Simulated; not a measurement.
# Sb4Ce4Te4, PBE: a self-consistent calculation at fixed positions

Program: an electronic-structure code (development build), plane waves with its own PAW datasets. The cell is strained, with displaced atoms. It was generated, and needn't be a real material.

## Input

Lengths are in Å, energies in eV and positions fractional. Keys for the starting density, mixing and convergence are left out.

```yaml
crystal:
  lattice:
    - [18.872805, 0.467204, 0.613677]
    - [0.106787, 4.516773, 0.00998]
    - [0.140717, 0.010012, 4.360738]
  atoms:
    - { symbol: Sb, position: [0.499566, 0.783163, 0.223868] }
    - { symbol: Sb, position: [0.993792, 0.256063, 0.740035] }
    - { symbol: Sb, position: [0.004544, 0.75655, 0.285151] }
    - { symbol: Sb, position: [0.499839, 0.23875, 0.731078] }
    - { symbol: Ce, position: [0.357121, 0.250371, 0.282015] }
    - { symbol: Ce, position: [0.140834, 0.755262, 0.734976] }
    - { symbol: Ce, position: [0.864705, 0.248404, 0.219222] }
    - { symbol: Ce, position: [0.638594, 0.714847, 0.706315] }
    - { symbol: Te, position: [0.177594, 0.296389, 0.263054] }
    - { symbol: Te, position: [0.311866, 0.75805, 0.739673] }
    - { symbol: Te, position: [0.683755, 0.261253, 0.220761] }
    - { symbol: Te, position: [0.803278, 0.720332, 0.715131] }
kpoints:
  mp_grid: { grid: [1, 4, 4], shift: [0.5, 0.5, 0.5] }
magnetization:
  spin_polarized: false
scf:
  occupations: { method: fermi_dirac }
  lower_state_search: "off"
hamiltonian:
  pseudopotentials: { kind: paw }
  xc: pbe
basis:
  ecutwfc: 420
```

## Result

- Free energy: -80173.1403 eV per cell, -6681.0950 eV per atom (its zero depends on the PAW datasets)
- Energy extrapolated to zero smearing: -80172.6358 eV per cell
- Valence electrons: 172
- k-points at the start of the run: 8
- Spin: not polarised

Electrons near each atom are the smooth valence density's integral over a sphere (radii in Å: Sb 1.40, Ce 1.40, Te 1.40). The spheres may overlap, only waves up to 11 Å⁻¹ are summed, and the values aren't ionic charges.

| Atom | Electrons |
|---|---|
| Sb 1 | 13.08 |
| Sb 2 | 13.11 |
| Sb 3 | 13.09 |
| Sb 4 | 13.07 |
| Ce 5 | 9.27 |
| Ce 6 | 9.30 |
| Ce 7 | 9.26 |
| Ce 8 | 9.30 |
| Te 9 | 14.22 |
| Te 10 | 14.21 |
| Te 11 | 14.19 |
| Te 12 | 14.18 |

Long-wave Fourier components of the smooth valence density, as the integral over the cell of the density times exp(-iG·r), in electrons:

| h k l | d, Å | Re | Im |
|---|---|---|---|
| 1 0 0 | 18.827 | 0.04 | 0.20 |
| 2 0 0 | 9.414 | 6.66 | -2.71 |
| 3 0 0 | 6.276 | 0.97 | -1.81 |
| 4 0 0 | 4.707 | 16.6 | 0.84 |
| 0 1 0 | 4.513 | -4.25 | -0.06 |
| 1 1 0 | 4.437 | -2.70 | -2.69 |
| 0 0 1 | 4.354 | -7.66 | 0.26 |
| 1 -1 0 | 4.341 | -5.39 | -0.82 |
| 1 0 1 | 4.303 | -3.60 | 1.21 |
| 1 0 -1 | 4.183 | -2.25 | 3.53 |
| 2 1 0 | 4.148 | 2.58 | 0.74 |
| 2 0 1 | 4.053 | -8.64 | -2.64 |
| 2 -1 0 | 3.995 | 12.2 | 6.48 |
| 2 0 -1 | 3.858 | 8.45 | 1.65 |

This state isn't known to be the ground state. Spin polarisation was switched off, and a magnetic state may lie much lower.
